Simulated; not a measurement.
# O4TmRbMgH2, a composed functional: a self-consistent calculation at fixed positions

Program: an electronic-structure code (development build), plane waves with its own PAW datasets. The cell is a stack of two films. It was generated, and needn't be a real material.

## Input

Lengths are in Å, energies in eV and positions fractional. Keys for the starting density, mixing and convergence are left out.

```yaml
crystal:
  lattice:
    - [3.325022, -0.035938, -0.026699]
    - [0.080831, -7.357969, -0.00225]
    - [-0.038247, 0.001433, 4.676182]
  atoms:
    - { symbol: O, position: [0.60624, 0.740796, 0.23495] }
    - { symbol: O, position: [0.598981, 0.361348, 0.349461] }
    - { symbol: Tm, position: [0.083433, 0.554853, 0.303915] }
    - { symbol: Rb, position: [0.091264, 0.052337, 0.290794] }
    - { symbol: Mg, position: [0.980103, 0.253331, 0.852353] }
    - { symbol: O, position: [0.474524, 0.443462, 0.796781] }
    - { symbol: O, position: [0.494077, 0.062707, 0.88459] }
    - { symbol: H, position: [0.445965, 0.537594, 0.679599] }
    - { symbol: H, position: [0.011844, 0.687119, 0.660189] }
kpoints:
  mp_grid: { grid: [5, 3, 4], shift: [0.5, 0.5, 0.5] }
magnetization:
  spin_polarized: false
scf:
  occupations: { method: fermi_dirac }
  lower_state_search: "off"
hamiltonian:
  pseudopotentials: { kind: paw }
  xc:
    exchange: { pbe: { weight: 1.0, kappa: 1.093, mu: 0.154 } }
    correlation: pbe
basis:
  ecutwfc: 420
```

## Result

- Free energy: -20253.4448 eV per cell, -2250.3828 eV per atom (its zero depends on the PAW datasets)
- Energy extrapolated to zero smearing: -20253.2341 eV per cell
- Valence electrons: 68
- k-points at the start of the run: 30
- Spin: not polarised

Electrons near each atom are the smooth valence density's integral over a sphere (radii in Å: O 0.95, Tm 1.40, Rb 1.40, Mg 1.40, H 0.66). The spheres may overlap, only waves up to 11 Å⁻¹ are summed, and the values aren't ionic charges.

| Atom | Electrons |
|---|---|
| O 1 | 5.51 |
| O 2 | 5.58 |
| Tm 3 | 21.20 |
| Rb 4 | 7.63 |
| Mg 5 | 9.12 |
| O 6 | 5.87 |
| O 7 | 5.52 |
| H 8 | 1.32 |
| H 9 | 0.57 |

Long-wave Fourier components of the smooth valence density, as its integral over the cell times exp(-iG·r), in electrons:

| h k l | d, Å | Re | Im |
|---|---|---|---|
| 0 1 0 | 7.357 | -18.0 | -6.23 |
| 0 0 1 | 4.676 | -0.74 | -17.0 |
| 0 1 -1 | 3.947 | -5.61 | -17.5 |
| 0 1 1 | 3.946 | 23.1 | 5.51 |
| 0 2 0 | 3.678 | 11.5 | -10.8 |
| 1 0 0 | 3.324 | 8.55 | -5.34 |
| 1 1 0 | 3.054 | -5.04 | 3.70 |
| 1 -1 0 | 3.005 | -8.60 | 4.51 |
| 0 2 -1 | 2.892 | 3.38 | 9.94 |
| 0 2 1 | 2.890 | -14.4 | -9.30 |
| 1 0 -1 | 2.730 | 0.17 | 12.4 |
| 1 0 1 | 2.689 | -7.82 | -8.08 |
| 1 1 -1 | 2.575 | -8.55 | -13.9 |
| 1 -1 -1 | 2.545 | 3.60 | -3.35 |

This state isn't known to be the ground state.
